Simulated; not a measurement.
# ReSb, PBE: a self-consistent calculation at fixed positions

Program: an electronic-structure code (development build), plane waves with its own PAW datasets. The cell is a known structure type with other elements put in, then strained and with its atoms displaced. It was generated, and needn't be a real material.

## Input

Lengths are in Å, energies in eV and positions fractional. Keys for the starting density, mixing and convergence are left out.

```yaml
crystal:
  lattice:
    - [3.516224, -0.002739, 0.047505]
    - [-0.002739, 3.608482, -0.017029]
    - [0.047505, -0.017029, 3.565353]
  atoms:
    - { symbol: Re, position: [0.017243, 0.979268, 0.062231] }
    - { symbol: Sb, position: [0.492808, 0.499242, 0.488308] }
kpoints:
  mp_grid: { grid: [5, 5, 5], shift: [0.0, 0.0, 0.0] }
magnetization:
  spin_polarized: false
scf:
  occupations: { method: tetrahedron }
  lower_state_search: "off"
hamiltonian:
  pseudopotentials: { kind: paw }
  xc: pbe
basis:
  ecutwfc: 420
```

## Result

- Free energy: -17350.2245 eV per cell, -8675.1123 eV per atom (its zero depends on the PAW datasets)
- Valence electrons: 30
- k-points at the start of the run: 63
- Spin: not polarised

Electrons near each atom are the smooth valence density's integral over a sphere (radii in Å: Re 1.40, Sb 1.40). The spheres may overlap, only waves up to 11 Å⁻¹ are summed, and the values aren't ionic charges.

| Atom | Electrons |
|---|---|
| Re 1 | 13.21 |
| Sb 2 | 13.01 |

Long-wave Fourier components of the smooth valence density, as its integral over the cell times exp(-iG·r), in electrons:

| h k l | d, Å | Re | Im |
|---|---|---|---|
| 0 1 0 | 3.608 | -0.48 | 1.23 |
| 0 0 1 | 3.564 | -1.14 | -4.45 |
| 1 0 0 | 3.515 | -0.49 | -1.49 |
| 0 1 -1 | 2.548 | 13.4 | 2.83 |
| 1 0 1 | 2.537 | 13.3 | -2.32 |
| 0 1 1 | 2.524 | 13.9 | -1.13 |
| 1 -1 0 | 2.520 | 13.9 | -1.26 |
| 1 1 0 | 2.516 | 14.1 | 0.52 |
| 1 0 -1 | 2.470 | 13.5 | 1.59 |
| 1 -1 1 | 2.083 | -2.15 | -3.58 |
| 1 1 1 | 2.068 | -1.54 | -2.49 |
| 1 1 -1 | 2.043 | -1.67 | 2.03 |
| 1 -1 -1 | 2.033 | -1.34 | 0.91 |
| 0 2 0 | 1.804 | 8.67 | 0.99 |

This state isn't known to be the ground state.
